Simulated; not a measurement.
# GeAg2S4Ba, r2SCAN: a self-consistent calculation at fixed positions

Program: an electronic-structure code (development build), plane waves with its own PAW datasets. The cell is strained, with displaced atoms. It was generated, and needn't be a real material.

## Input

Lengths are in Å, energies in eV and positions fractional. Keys for the starting density, mixing and convergence are left out.

```yaml
crystal:
  lattice:
    - [-3.53419, 3.308093, 3.87172]
    - [3.432258, -3.413284, 3.874496]
    - [3.476331, 3.355425, -3.96131]
  atoms:
    - { symbol: Ge, position: [0.474807, 0.51686, 0.000865] }
    - { symbol: Ag, position: [0.73491, 0.256753, 0.536849] }
    - { symbol: Ag, position: [0.257685, 0.719689, 0.490372] }
    - { symbol: S, position: [0.520086, 0.519779, 0.343071] }
    - { symbol: S, position: [0.508789, 0.883245, 0.036856] }
    - { symbol: S, position: [0.170701, 0.175244, 0.661631] }
    - { symbol: S, position: [0.852746, 0.456996, 0.003818] }
    - { symbol: Ba, position: [0.022264, 0.013876, 0.029751] }
kpoints:
  mp_grid: { grid: [4, 4, 4], shift: [0.0, 0.5, 0.0] }
magnetization:
  spin_polarized: false
scf:
  occupations: { method: gaussian, width: 0.1475 }
  lower_state_search: "off"
hamiltonian:
  pseudopotentials: { kind: paw }
  xc: r2scan
basis:
  ecutwfc: 500
```

## Result

- Free energy: -29104.5201 eV per cell, -3638.0650 eV per atom (its zero depends on the PAW datasets)
- Energy extrapolated to zero smearing: -29104.5201 eV per cell
- Valence electrons: 86
- k-points at the start of the run: 32
- Spin: not polarised

Electrons near each atom are the smooth valence density's integral over a sphere (radii in Å: Ge 1.40, Ag 1.40, S 1.32, Ba 1.40). The spheres may overlap, only waves up to 11 Å⁻¹ are summed, and the values aren't ionic charges.

| Atom | Electrons |
|---|---|
| Ge 1 | 13.89 |
| Ag 2 | 18.10 |
| Ag 3 | 18.03 |
| S 4 | 5.66 |
| S 5 | 5.49 |
| S 6 | 5.64 |
| S 7 | 5.45 |
| Ba 8 | 7.34 |

Long-wave Fourier components of the smooth valence density, as the integral over the cell of the density times exp(-iG·r), in electrons:

| h k l | d, Å | Re | Im |
|---|---|---|---|
| 1 0 -1 | 5.222 | -2.61 | -1.79 |
| 0 1 -1 | 5.119 | -10.7 | 0.37 |
| 0 1 0 | 5.088 | -12.6 | -1.31 |
| 1 0 0 | 4.982 | -11.7 | -2.35 |
| 1 -1 0 | 4.837 | -11.7 | 4.88 |
| 0 0 1 | 4.753 | -9.75 | 0.45 |
| 1 1 -1 | 3.871 | -19.2 | -4.34 |
| 1 -1 -1 | 3.453 | 31.5 | 3.78 |
| 1 -1 1 | 3.330 | 33.0 | -1.28 |
| 1 1 -2 | 3.058 | 36.1 | 0.05 |
| 0 2 -1 | 3.025 | 37.5 | 13.2 |
| 2 0 -1 | 3.020 | 36.5 | 13.9 |
| 1 1 0 | 2.948 | 35.5 | -4.58 |
| 2 -1 -1 | 2.879 | -14.4 | -10.6 |

This state isn't known to be the ground state.
